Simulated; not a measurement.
# Li2PbSiS4, r2SCAN: a self-consistent calculation at fixed positions

Program: an electronic-structure code (development build), plane waves with its own PAW datasets. The cell is strained, with displaced atoms. It was generated, and needn't be a real material.

## Input

Lengths are in Å, energies in eV and positions fractional. Keys for the starting density, mixing and convergence are left out.

```yaml
crystal:
  lattice:
    - [-3.156248, 3.223316, 3.823105]
    - [3.201467, -3.227054, 3.864013]
    - [2.965183, 3.035988, -3.826229]
  atoms:
    - { symbol: Li, position: [0.730037, 0.244484, 0.531088] }
    - { symbol: Li, position: [0.286032, 0.77633, 0.566598] }
    - { symbol: Pb, position: [0.529514, 0.515544, 0.023054] }
    - { symbol: Si, position: [0.989862, 0.020017, 0.014083] }
    - { symbol: S, position: [0.327415, 0.327453, 0.339207] }
    - { symbol: S, position: [0.672105, 0.035761, 0.011252] }
    - { symbol: S, position: [0.978651, 0.945484, 0.618559] }
    - { symbol: S, position: [0.039649, 0.63604, 0.018006] }
kpoints:
  mp_grid: { grid: [4, 4, 4], shift: [0.5, 0.5, 0.0] }
magnetization:
  spin_polarized: false
scf:
  occupations: { method: methfessel_paxton, width: 0.1982 }
  lower_state_search: "off"
hamiltonian:
  pseudopotentials: { kind: paw }
  xc: r2scan
basis:
  ecutwfc: 500
```

## Result

- Free energy: -16600.1130 eV per cell, -2075.0141 eV per atom (its zero depends on the PAW datasets)
- Energy extrapolated to zero smearing: -16600.1130 eV per cell
- Valence electrons: 48
- k-points at the start of the run: 32
- Spin: not polarised

Electrons near each atom are the smooth valence density's integral over a sphere (radii in Å: Li 1.40, Pb 1.40, Si 1.40, S 1.32). The spheres may overlap, only waves up to 11 Å⁻¹ are summed, and the values aren't ionic charges.

| Atom | Electrons |
|---|---|
| Li 1 | 2.92 |
| Li 2 | 3.19 |
| Pb 3 | 11.83 |
| Si 4 | 4.85 |
| S 5 | 5.74 |
| S 6 | 5.73 |
| S 7 | 5.57 |
| S 8 | 5.39 |

Long-wave Fourier components of the smooth valence density, as its integral over the cell times exp(-iG·r), in electrons:

| h k l | d, Å | Re | Im |
|---|---|---|---|
| 0 1 -1 | 4.851 | -4.66 | -1.86 |
| 1 0 0 | 4.848 | -4.17 | 1.56 |
| 0 1 0 | 4.834 | -4.22 | 0.64 |
| 1 0 -1 | 4.778 | -4.25 | 0.92 |
| 1 -1 0 | 4.528 | 9.89 | -0.66 |
| 0 0 1 | 4.258 | 10.5 | -1.67 |
| 1 1 -1 | 3.843 | 0.69 | -2.29 |
| 1 -1 1 | 3.125 | 4.79 | -1.88 |
| 1 -1 -1 | 3.079 | 4.26 | 3.04 |
| 0 2 -1 | 2.943 | 13.0 | -8.52 |
| 2 0 -1 | 2.917 | 10.2 | -8.49 |
| 1 1 0 | 2.864 | 10.1 | 5.31 |
| 1 1 -2 | 2.842 | 10.1 | 8.63 |
| 1 -2 1 | 2.684 | -5.77 | 6.62 |

This state isn't known to be the ground state.
